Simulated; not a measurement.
# Rh3Si3La3, a composed functional: a self-consistent calculation at fixed positions

Program: an electronic-structure code (development build), plane waves with its own PAW datasets. The cell is a known structure type with other elements put in, at an estimated volume. It was generated, and needn't be a real material.

## Input

Lengths are in Å, energies in eV and positions fractional. Keys for the starting density, mixing and convergence are left out.

```yaml
crystal:
  lattice:
    - [3.738505, 6.475279, 0.0]
    - [-3.738505, 6.475279, 0.0]
    - [0.0, 0.0, 3.807404]
  atoms:
    - { symbol: Rh, position: [0.0, 0.0, 0.5] }
    - { symbol: Si, position: [0.74116, 0.25884, 0.0] }
    - { symbol: Si, position: [0.25884, 0.0, 0.0] }
    - { symbol: Si, position: [0.0, 0.74116, 0.0] }
    - { symbol: La, position: [0.40473, 0.59527, 0.5] }
    - { symbol: La, position: [0.59527, 0.0, 0.5] }
    - { symbol: La, position: [0.0, 0.40473, 0.5] }
    - { symbol: Rh, position: [0.3333, 0.3334, 0.0] }
    - { symbol: Rh, position: [0.6667, 0.6666, 0.0] }
kpoints:
  mp_grid: { grid: [3, 3, 5], shift: [0.0, 0.0, 0.0] }
magnetization:
  spin_polarized: false
scf:
  occupations: { method: tetrahedron }
  lower_state_search: "off"
hamiltonian:
  pseudopotentials: { kind: paw }
  xc:
    exchange: { pbe: { weight: 1.0, kappa: 0.592, mu: 0.2756 } }
    correlation: lda
basis:
  ecutwfc: 420
```

## Result

- Free energy: -40512.8222 eV per cell, -4501.4247 eV per atom (its zero depends on the PAW datasets)
- Valence electrons: 96
- k-points at the start of the run: 12
- Spin: not polarised

Electrons near each atom are the smooth valence density's integral over a sphere (radii in Å: Rh 1.40, Si 1.40, La 1.40). The spheres may overlap, only waves up to 11 Å⁻¹ are summed, and the values aren't ionic charges.

| Atom | Electrons |
|---|---|
| Rh 1 | 16.29 |
| Si 2 | 3.26 |
| Si 3 | 3.26 |
| Si 4 | 3.26 |
| La 5 | 8.39 |
| La 6 | 8.39 |
| La 7 | 8.39 |
| Rh 8 | 16.41 |
| Rh 9 | 16.41 |

Long-wave Fourier components of the smooth valence density, as the integral over the cell of the density times exp(-iG·r), in electrons:

| h k l | d, Å | Re | Im |
|---|---|---|---|
| 0 1 0 | 6.475 | -2.89 | 0.00 |
| 1 1 0 | 6.475 | -2.87 | 0.00 |
| 1 0 0 | 6.475 | -2.87 | 0.00 |
| 0 0 1 | 3.807 | 1.37 | 0.00 |
| 1 -1 0 | 3.739 | 28.6 | 7.64 |
| 1 2 0 | 3.739 | 28.6 | 7.64 |
| 2 1 0 | 3.739 | 28.6 | -7.64 |
| 0 1 1 | 3.282 | -19.0 | 0.00 |
| 0 1 -1 | 3.282 | -19.0 | 0.00 |
| 1 0 1 | 3.282 | -19.0 | 0.00 |
| 1 0 -1 | 3.282 | -19.0 | 0.00 |
| 1 1 1 | 3.282 | -19.0 | 0.00 |
| 1 1 -1 | 3.282 | -19.0 | 0.00 |
| 0 2 0 | 3.238 | 6.56 | 0.00 |

This state isn't known to be the ground state.
